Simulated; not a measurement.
# S8PbRe6, PBEsol: a self-consistent calculation at fixed positions

Program: an electronic-structure code (development build), plane waves with its own PAW datasets. The cell is a known structure type with other elements put in, at an estimated volume. It was generated, and needn't be a real material.

## Input

Lengths are in Å, energies in eV and positions fractional. Keys for the starting density, mixing and convergence are left out.

```yaml
crystal:
  lattice:
    - [4.59033005, 2.65022512, 3.80680994]
    - [-4.59033005, 2.65022512, 3.80680994]
    - [0.0, -5.30045929, 3.80680994]
  atoms:
    - { symbol: S, position: [0.243, 0.243, 0.243] }
    - { symbol: S, position: [0.757, 0.757, 0.757] }
    - { symbol: S, position: [0.3827, 0.1233, 0.7435] }
    - { symbol: S, position: [0.7435, 0.3827, 0.1233] }
    - { symbol: S, position: [0.1233, 0.7435, 0.3827] }
    - { symbol: S, position: [0.6173, 0.8767, 0.2565] }
    - { symbol: S, position: [0.2565, 0.6173, 0.8767] }
    - { symbol: S, position: [0.8767, 0.2565, 0.6173] }
    - { symbol: Pb, position: [0.0, 0.0, 0.0] }
    - { symbol: Re, position: [0.228, 0.4144, 0.5627] }
    - { symbol: Re, position: [0.5627, 0.228, 0.4144] }
    - { symbol: Re, position: [0.4144, 0.5627, 0.228] }
    - { symbol: Re, position: [0.772, 0.5856, 0.4373] }
    - { symbol: Re, position: [0.4373, 0.772, 0.5856] }
    - { symbol: Re, position: [0.5856, 0.4373, 0.772] }
kpoints:
  mp_grid: { grid: [3, 3, 3], shift: [0.5, 0.5, 0.5] }
magnetization:
  spin_polarized: false
scf:
  occupations: { method: cold, width: 0.189 }
  lower_state_search: "off"
hamiltonian:
  pseudopotentials: { kind: paw }
  xc: pbesol
basis:
  ecutwfc: 420
```

## Result

- Free energy: -83262.6032 eV per cell, -5550.8402 eV per atom (its zero depends on the PAW datasets)
- Energy extrapolated to zero smearing: -83262.6089 eV per cell
- Valence electrons: 152
- k-points at the start of the run: 6
- Spin: not polarised

Electrons near each atom are the smooth valence density's integral over a sphere (radii in Å: S 1.32, Pb 1.40, Re 1.40). The spheres may overlap, only waves up to 11 Å⁻¹ are summed, and the values aren't ionic charges.

| Atom | Electrons |
|---|---|
| S 1 | 5.58 |
| S 2 | 5.58 |
| S 3 | 5.49 |
| S 4 | 5.49 |
| S 5 | 5.49 |
| S 6 | 5.49 |
| S 7 | 5.49 |
| S 8 | 5.49 |
| Pb 9 | 11.91 |
| Re 10 | 13.92 |
| Re 11 | 13.92 |
| Re 12 | 13.92 |
| Re 13 | 13.92 |
| Re 14 | 13.92 |
| Re 15 | 13.92 |

Long-wave Fourier components of the smooth valence density, as its integral over the cell times exp(-iG·r), in electrons:

| h k l | d, Å | Re | Im |
|---|---|---|---|
| 1 0 0 | 6.525 | -31.1 | 0.00 |
| 0 0 1 | 6.525 | -31.1 | 0.00 |
| 0 1 0 | 6.525 | -31.1 | 0.00 |
| 0 1 1 | 4.638 | 19.3 | 0.00 |
| 1 0 1 | 4.638 | 19.3 | 0.00 |
| 1 1 0 | 4.638 | 19.3 | 0.00 |
| 0 1 -1 | 4.590 | 17.7 | 0.00 |
| 1 0 -1 | 4.590 | 17.7 | 0.00 |
| 1 -1 0 | 4.590 | 17.7 | 0.00 |
| 1 1 1 | 3.807 | 24.9 | 0.00 |
| 1 -1 1 | 3.754 | 12.8 | 0.00 |
| 1 -1 -1 | 3.754 | 12.8 | 0.00 |
| 1 1 -1 | 3.754 | 12.8 | 0.00 |
| 2 0 0 | 3.263 | 0.98 | 0.00 |

This state isn't known to be the ground state.
